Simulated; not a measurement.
# Y2Co2As2F2, PBE: a self-consistent calculation at fixed positions

Program: an electronic-structure code (development build), plane waves with its own PAW datasets. The cell is a known structure type with other elements put in, at an estimated volume. It was generated, and needn't be a real material.

## Input

Lengths are in Å, energies in eV and positions fractional. Keys for the starting density, mixing and convergence are left out.

```yaml
crystal:
  lattice:
    - [3.913801, 0.0, 0.0]
    - [0.0, 3.913801, 0.0]
    - [0.0, 0.0, 8.159215]
  atoms:
    - { symbol: "Y", position: [0.25, 0.25, 0.13964] }
    - { symbol: "Y", position: [0.75, 0.75, 0.86036] }
    - { symbol: Co, position: [0.75, 0.25, 0.5] }
    - { symbol: Co, position: [0.25, 0.75, 0.5] }
    - { symbol: As, position: [0.25, 0.25, 0.65602] }
    - { symbol: As, position: [0.75, 0.75, 0.34398] }
    - { symbol: F, position: [0.75, 0.25, 0.0] }
    - { symbol: F, position: [0.25, 0.75, 0.0] }
kpoints:
  mp_grid: { grid: [5, 5, 3], shift: [0.0, 0.0, 0.0] }
magnetization:
  spin_polarized: false
scf:
  occupations: { method: fermi_dirac }
  lower_state_search: "off"
hamiltonian:
  pseudopotentials: { kind: paw }
  xc: pbe
basis:
  ecutwfc: 420
```

## Result

- Free energy: -29285.8352 eV per cell, -3660.7294 eV per atom (its zero depends on the PAW datasets)
- Energy extrapolated to zero smearing: -29285.7054 eV per cell
- Valence electrons: 100
- k-points at the start of the run: 12
- Spin: not polarised

Electrons near each atom are the smooth valence density's integral over a sphere (radii in Å: Y 1.40, Co 1.39, As 1.40, F 0.96). The spheres may overlap, only waves up to 11 Å⁻¹ are summed, and the values aren't ionic charges.

| Atom | Electrons |
|---|---|
| Y 1 | 8.91 |
| Y 2 | 8.91 |
| Co 3 | 16.95 |
| Co 4 | 16.95 |
| As 5 | 14.41 |
| As 6 | 14.41 |
| F 7 | 6.80 |
| F 8 | 6.80 |

Long-wave Fourier components of the smooth valence density, as its integral over the cell times exp(-iG·r), in electrons:

| h k l | d, Å | Re | Im |
|---|---|---|---|
| 0 0 1 | 8.159 | -22.5 | 0.00 |
| 0 0 2 | 4.080 | 28.9 | 0.00 |
| 0 1 1 | 3.529 | 8.99 | 0.00 |
| 0 1 -1 | 3.529 | -8.99 | 0.00 |
| 1 0 1 | 3.529 | 8.99 | 0.00 |
| 1 0 -1 | 3.529 | -8.99 | 0.00 |
| 0 1 2 | 2.824 | -27.3 | 0.00 |
| 0 1 -2 | 2.824 | 27.3 | 0.00 |
| 1 0 2 | 2.824 | -27.3 | 0.00 |
| 1 0 -2 | 2.824 | 27.3 | 0.00 |
| 1 1 0 | 2.768 | 6.02 | 0.00 |
| 1 -1 0 | 2.768 | -6.02 | 0.00 |
| 0 0 3 | 2.720 | -3.35 | 0.00 |
| 1 1 1 | 2.621 | -8.91 | 0.00 |

This state isn't known to be the ground state.
